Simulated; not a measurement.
# Fe2Cu6, ωPBEh: a self-consistent calculation at fixed positions

Program: an electronic-structure code (development build), plane waves with its own PAW datasets. The cell is a known structure type with other elements put in, at an estimated volume. It was generated, and needn't be a real material.

## Input

Lengths are in Å, energies in eV and positions fractional. Keys for the starting density, mixing and convergence are left out.

```yaml
crystal:
  lattice:
    - [5.057765, 0.0, 0.0]
    - [-2.528883, 1.460051, 4.751465]
    - [2.528883, -4.380154, 0.0]
  atoms:
    - { symbol: Fe, position: [0.0, 0.0, 0.0] }
    - { symbol: Fe, position: [0.5, 0.5, 0.5] }
    - { symbol: Cu, position: [0.1027, 0.25, 0.75] }
    - { symbol: Cu, position: [0.75, 0.25, 0.3973] }
    - { symbol: Cu, position: [0.3973, 0.25, 0.1027] }
    - { symbol: Cu, position: [0.8973, 0.75, 0.25] }
    - { symbol: Cu, position: [0.25, 0.75, 0.6027] }
    - { symbol: Cu, position: [0.6027, 0.75, 0.8973] }
kpoints:
  mp_grid: { grid: [3, 2, 3], shift: [0, 0, 0] }
magnetization:
  spin_polarized: false
scf:
  occupations: { method: fermi_dirac }
hamiltonian:
  pseudopotentials: { kind: paw }
  xc: wpbeh
basis:
  ecutwfc: 420
```

## Result

The hybrid ran on the mesh above. Its free energy and density were then corrected to a 4×4×4 mesh, by adding the change that a PBE run showed between the two meshes.

- Free energy: -48689.3431 eV per cell, -6086.1679 eV per atom (its zero depends on the PAW datasets)
- Valence electrons: 146
- k-points at the start of the run: 8
- Spin: not polarised

Electrons near each atom are the smooth valence density's integral over a sphere (radii in Å: Fe 1.40, Cu 1.40). The spheres may overlap, only waves up to 11 Å⁻¹ are summed, and the values aren't ionic charges.

| Atom | Electrons |
|---|---|
| Fe 1 | 17.63 |
| Fe 2 | 17.63 |
| Cu 3 | 19.11 |
| Cu 4 | 19.11 |
| Cu 5 | 19.11 |
| Cu 6 | 19.11 |
| Cu 7 | 19.11 |
| Cu 8 | 19.11 |

Long-wave Fourier components of the smooth valence density, as its integral over the cell times exp(-iG·r), in electrons:

| h k l | d, Å | Re | Im |
|---|---|---|---|
| 0 1 -1 | 3.732 | 32.0 | 0.00 |
| 1 -1 0 | 3.732 | 32.0 | 0.00 |
| 1 0 1 | 3.732 | 32.0 | 0.00 |
| 1 1 0 | 2.764 | 16.0 | 0.00 |
| 0 1 1 | 2.764 | 16.0 | 0.00 |
| 1 -2 1 | 2.764 | 16.0 | 0.00 |
| 1 0 -1 | 2.529 | -18.9 | 0.00 |
| 1 -1 2 | 2.529 | -19.0 | 0.00 |
| 2 -1 1 | 2.529 | -19.0 | 0.00 |
| 0 2 0 | 2.376 | -57.6 | 0.00 |
| 1 -1 -1 | 2.232 | 63.2 | 0.00 |
| 1 0 2 | 2.232 | -63.2 | 0.00 |
| 1 1 -1 | 2.232 | -63.2 | 0.00 |
| 2 0 1 | 2.232 | 63.2 | 0.00 |

This state isn't known to be the ground state.
